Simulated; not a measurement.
# K2CaMoO6, PBE: a self-consistent calculation at fixed positions

Program: an electronic-structure code (development build), plane waves with its own PAW datasets. The cell is a known structure type with other elements put in, then strained and with its atoms displaced. It was generated, and needn't be a real material.

## Input

Lengths are in Å, energies in eV and positions fractional. Keys for the starting density, mixing and convergence are left out.

```yaml
crystal:
  lattice:
    - [-0.01685, 4.258395, 4.233076]
    - [4.138079, -0.04884, 4.265066]
    - [4.117406, 4.269712, -0.028167]
  atoms:
    - { symbol: K, position: [0.247445, 0.267109, 0.264509] }
    - { symbol: K, position: [0.763513, 0.739215, 0.752218] }
    - { symbol: Ca, position: [0.98002, 0.010205, 0.004039] }
    - { symbol: Mo, position: [0.498937, 0.527475, 0.462078] }
    - { symbol: O, position: [0.718826, 0.259901, 0.306076] }
    - { symbol: O, position: [0.274425, 0.709099, 0.275169] }
    - { symbol: O, position: [0.257183, 0.738591, 0.718657] }
    - { symbol: O, position: [0.74527, 0.238421, 0.737198] }
    - { symbol: O, position: [0.28915, 0.28331, 0.706237] }
    - { symbol: O, position: [0.731513, 0.737809, 0.263785] }
kpoints:
  mp_grid: { grid: [4, 4, 4], shift: [0.0, 0.0, 0.5] }
magnetization:
  spin_polarized: false
scf:
  occupations: { method: fermi_dirac }
  lower_state_search: "off"
hamiltonian:
  pseudopotentials: { kind: paw }
  xc: pbe
basis:
  ecutwfc: 420
```

## Result

- Free energy: -13256.1722 eV per cell, -1325.6172 eV per atom (its zero depends on the PAW datasets)
- Energy extrapolated to zero smearing: -13256.0264 eV per cell
- Valence electrons: 78
- k-points at the start of the run: 32
- Spin: not polarised

Electrons near each atom are the smooth valence density's integral over a sphere (radii in Å: K 1.40, Ca 1.40, Mo 1.40, O 0.95). The spheres may overlap, only waves up to 11 Å⁻¹ are summed, and the values aren't ionic charges.

| Atom | Electrons |
|---|---|
| K 1 | 7.85 |
| K 2 | 7.85 |
| Ca 3 | 8.73 |
| Mo 4 | 14.06 |
| O 5 | 5.72 |
| O 6 | 5.73 |
| O 7 | 5.59 |
| O 8 | 5.49 |
| O 9 | 5.56 |
| O 10 | 5.66 |

Long-wave Fourier components of the smooth valence density, as its integral over the cell times exp(-iG·r), in electrons:

| h k l | d, Å | Re | Im |
|---|---|---|---|
| 0 1 0 | 4.920 | -7.27 | 1.33 |
| 0 0 1 | 4.888 | -9.37 | -2.55 |
| 1 0 0 | 4.872 | -6.54 | 0.98 |
| 1 1 1 | 4.846 | -7.09 | -0.54 |
| 1 0 1 | 4.288 | 14.5 | 5.59 |
| 1 1 0 | 4.263 | 15.0 | 2.78 |
| 0 1 1 | 4.136 | 15.0 | 3.27 |
| 0 1 -1 | 3.045 | 14.6 | -2.67 |
| 2 1 1 | 3.002 | 14.7 | 1.65 |
| 1 -1 0 | 2.990 | 14.5 | 3.66 |
| 1 2 1 | 2.970 | 14.4 | 0.70 |
| 1 0 -1 | 2.967 | 15.2 | -0.85 |
| 1 1 2 | 2.964 | 14.9 | 1.68 |
| 1 -1 1 | 2.592 | 1.84 | -2.58 |

This state isn't known to be the ground state.
